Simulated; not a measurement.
# Lu2P2O8, PBE: a self-consistent calculation at fixed positions

Program: an electronic-structure code (development build), plane waves with its own PAW datasets. The cell is a slab in vacuum. It was generated, and needn't be a real material.

## Input

Lengths are in Å, energies in eV and positions fractional. Keys for the starting density, mixing and convergence are left out.

```yaml
crystal:
  lattice:
    - [5.693173, 0.0, 0.0]
    - [-1.445871, -5.333893, 0.0]
    - [0.0, 0.0, 21.08300312]
  atoms:
    - { symbol: Lu, position: [0.346001, 0.616468, 0.58424131] }
    - { symbol: Lu, position: [0.202995, 0.806179, 0.41575869] }
    - { symbol: P, position: [0.971932, 0.015806, 0.52815731] }
    - { symbol: P, position: [0.578001, 0.400848, 0.47529402] }
    - { symbol: O, position: [0.949159, 0.040589, 0.45063664] }
    - { symbol: O, position: [0.82576, 0.517065, 0.43575494] }
    - { symbol: O, position: [0.13295, 0.832248, 0.53239128] }
    - { symbol: O, position: [0.467827, 0.159578, 0.43978314] }
    - { symbol: O, position: [0.603322, 0.374143, 0.54759512] }
    - { symbol: O, position: [0.058917, 0.251996, 0.56120245] }
    - { symbol: O, position: [0.401137, 0.574459, 0.46849071] }
    - { symbol: O, position: [0.710288, 0.90195, 0.56623255] }
kpoints:
  mp_grid: { grid: [4, 4, 1], shift: [0.5, 0.5, 0.0] }
magnetization:
  spin_polarized: false
scf:
  occupations: { method: fermi_dirac }
hamiltonian:
  pseudopotentials: { kind: paw }
  xc: pbe
basis:
  ecutwfc: 420
efield:
  axis: 3
  dipole_correction: true
```

## Result

- Free energy: -35523.7481 eV per cell, -2960.3123 eV per atom (its zero depends on the PAW datasets)
- Energy extrapolated to zero smearing: -35523.7460 eV per cell
- Valence electrons: 108
- k-points at the start of the run: 8
- Spin: not polarised

Electrons near each atom are the smooth valence density's integral over a sphere (radii in Å: Lu 1.40, P 1.39, O 0.95). The spheres may overlap, only waves up to 11 Å⁻¹ are summed, and the values aren't ionic charges.

| Atom | Electrons |
|---|---|
| Lu 1 | 22.77 |
| Lu 2 | 22.80 |
| P 3 | 9.19 |
| P 4 | 9.32 |
| O 5 | 5.75 |
| O 6 | 5.78 |
| O 7 | 5.92 |
| O 8 | 5.92 |
| O 9 | 5.85 |
| O 10 | 5.98 |
| O 11 | 5.89 |
| O 12 | 5.75 |

Long-wave Fourier components of the smooth valence density, as its integral over the cell times exp(-iG·r), in electrons:

| h k l | d, Å | Re | Im |
|---|---|---|---|
| 0 0 1 | 21.083 | -97.7 | 0.16 |
| 0 0 2 | 10.541 | 69.7 | -0.26 |
| 0 0 3 | 7.028 | -31.9 | 0.25 |
| 1 0 0 | 5.495 | -4.57 | -30.6 |
| 0 1 0 | 5.334 | -6.62 | 27.3 |
| 1 0 1 | 5.317 | 2.44 | 19.1 |
| 1 0 -1 | 5.317 | 5.35 | 33.2 |
| 0 0 4 | 5.271 | -5.76 | -0.15 |
| 0 1 1 | 5.171 | 7.82 | -32.1 |
| 0 1 -1 | 5.171 | 3.54 | -14.2 |
| 1 0 2 | 4.873 | 0.34 | -2.68 |
| 1 0 -2 | 4.873 | -4.57 | -25.9 |
| 0 1 2 | 4.759 | -6.75 | 27.0 |
| 0 1 -2 | 4.759 | 0.41 | -2.82 |

This state isn't known to be the ground state.
